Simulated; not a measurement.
# AsGe, PBEsol: a self-consistent calculation at fixed positions

Program: an electronic-structure code (development build), plane waves with its own PAW datasets. The cell is a known structure type with other elements put in, at an estimated volume. It was generated, and needn't be a real material.

## Input

Lengths are in Å, energies in eV and positions fractional. Keys for the starting density, mixing and convergence are left out.

```yaml
crystal:
  lattice:
    - [0.0, 3.665769, 0.0]
    - [3.665769, 0.0, 0.0]
    - [1.832885, 1.832885, -2.88638]
  atoms:
    - { symbol: As, position: [0.427, 0.427, 0.146] }
    - { symbol: Ge, position: [0.0, 0.0, 0.0] }
kpoints:
  mp_grid: { grid: [6, 6, 6], shift: [0.0, 0.0, 0.0] }
magnetization:
  spin_polarized: false
scf:
  occupations: { method: methfessel_paxton, width: 0.0187 }
  lower_state_search: "off"
hamiltonian:
  pseudopotentials: { kind: paw }
  xc: pbesol
basis:
  ecutwfc: 420
```

## Result

- Free energy: -9066.4179 eV per cell, -4533.2090 eV per atom (its zero depends on the PAW datasets)
- Energy extrapolated to zero smearing: -9066.4178 eV per cell
- Valence electrons: 29
- k-points at the start of the run: 30
- Spin: not polarised

Electrons near each atom are the smooth valence density's integral over a sphere (radii in Å: As 1.40, Ge 1.40). The spheres may overlap, only waves up to 11 Å⁻¹ are summed, and the values aren't ionic charges.

| Atom | Electrons |
|---|---|
| As 1 | 14.16 |
| Ge 2 | 12.95 |

Long-wave Fourier components of the smooth valence density, as its integral over the cell times exp(-iG·r), in electrons:

| h k l | d, Å | Re | Im |
|---|---|---|---|
| 0 1 0 | 3.095 | 0.62 | -4.53 |
| 0 1 1 | 3.095 | 0.62 | 4.53 |
| 1 0 0 | 3.095 | 0.62 | -4.53 |
| 1 0 1 | 3.095 | 0.62 | 4.53 |
| 0 0 1 | 2.886 | 15.4 | -7.78 |
| 1 1 1 | 2.592 | 17.8 | 0.00 |
| 1 -1 0 | 2.592 | 17.8 | 0.00 |
| 1 1 0 | 1.929 | 11.2 | 5.44 |
| 1 1 2 | 1.929 | 11.2 | -5.44 |
| 1 -1 1 | 1.929 | 11.2 | -5.44 |
| 1 -1 -1 | 1.929 | 11.2 | 5.44 |
| 0 2 1 | 1.833 | 13.2 | 0.00 |
| 2 0 1 | 1.833 | 13.2 | 0.00 |
| 0 1 2 | 1.704 | 5.16 | 5.80 |

This state isn't known to be the ground state.
